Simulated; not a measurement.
# ErB2Co3, PBE +U: a self-consistent calculation at fixed positions

Program: an electronic-structure code (development build), plane waves with its own PAW datasets. The cell matches entry 1511011 of the Crystallography Open Database, at 0.970 times its volume per atom.

## Input

Lengths are in Å, energies in eV and positions fractional. Keys for the starting density, mixing and convergence are left out.

```yaml
crystal:
  lattice:
    - [4.95531827, 0.0, 0.0]
    - [-2.47765914, 4.29142837, 0.0]
    - [0.0, 0.0, 2.99338443]
  atoms:
    - { symbol: Er, position: [0.0, 0.0, 0.0], spin: 3.0 }
    - { symbol: B, position: [0.3333, 0.6667, 0.0] }
    - { symbol: B, position: [0.6666, 0.3333, 0.0] }
    - { symbol: Co, position: [0.5, 0.0, 0.5], spin: 3.0 }
    - { symbol: Co, position: [0.5, 0.5, 0.5], spin: 3.0 }
    - { symbol: Co, position: [0.0, 0.5, 0.5], spin: 3.0 }
kpoints:
  mp_grid: { grid: [4, 4, 6], shift: [0.0, 0.0, 0.0] }
magnetization:
  spin_polarized: true
scf:
  occupations: { method: fermi_dirac }
hamiltonian:
  pseudopotentials: { kind: paw }
  xc: pbe
  hubbard:
    projectors: all-electron-ortho-atomic
    sites: [{ species: Er, l: f, u_eff: 4.85 }]
basis:
  ecutwfc: 420
```

## Result

- Free energy: -27779.8765 eV per cell, -4629.9794 eV per atom (its zero depends on the PAW datasets)
- Energy extrapolated to zero smearing: -27779.8218 eV per cell
- Valence electrons: 79
- k-points at the start of the run: 52 (the crystal's symmetry wasn't imposed)
- Spin: collinear
- Total spin moment of the cell: about 2.9 μB

Electrons near each atom are the smooth valence density's integral over a sphere (radii in Å: Er 1.40, B 1.15, Co 1.39). The spheres may overlap, only waves up to 11 Å⁻¹ are summed, and the values aren't ionic charges. The spin moments are the program's own, from other spheres that don't overlap.

| Atom | Electrons | Spin moment, μB |
|---|---|---|
| Er 1 | 20.01 | 3.00 |
| B 2 | 3.09 | 0.00 |
| B 3 | 3.09 | 0.00 |
| Co 4 | 17.51 | -0.03 |
| Co 5 | 17.51 | -0.03 |
| Co 6 | 17.51 | -0.03 |

Eigenvalues of the Hubbard occupation matrices (spin up; spin down):

- Er 1 4f: 1.00 1.00 1.00 1.00 1.00 1.00 1.00; 0.01 0.01 0.02 1.00 1.00 1.00 1.00

Long-wave Fourier components of the smooth valence density, as its integral over the cell times exp(-iG·r), in electrons:

| h k l | d, Å | Re | Im |
|---|---|---|---|
| 1 -1 0 | 4.291 | 0.82 | 0.00 |
| 1 0 0 | 4.291 | 0.82 | 0.00 |
| 0 1 0 | 4.291 | 0.82 | 0.00 |
| 0 0 1 | 2.993 | -20.7 | 0.00 |
| 2 -1 0 | 2.478 | 2.96 | 0.00 |
| 1 -2 0 | 2.478 | 2.96 | 0.00 |
| 1 1 0 | 2.478 | 2.96 | 0.00 |
| 1 -1 1 | 2.455 | 22.6 | 0.00 |
| 1 -1 -1 | 2.455 | 22.6 | 0.00 |
| 1 0 1 | 2.455 | 22.6 | 0.00 |
| 1 0 -1 | 2.455 | 22.6 | 0.00 |
| 0 1 1 | 2.455 | 22.6 | 0.00 |
| 0 1 -1 | 2.455 | 22.6 | 0.00 |
| 2 -2 0 | 2.146 | 40.5 | 0.00 |

This state isn't known to be the ground state. An open f shell has many self-consistent states, and a run often ends in a higher one.
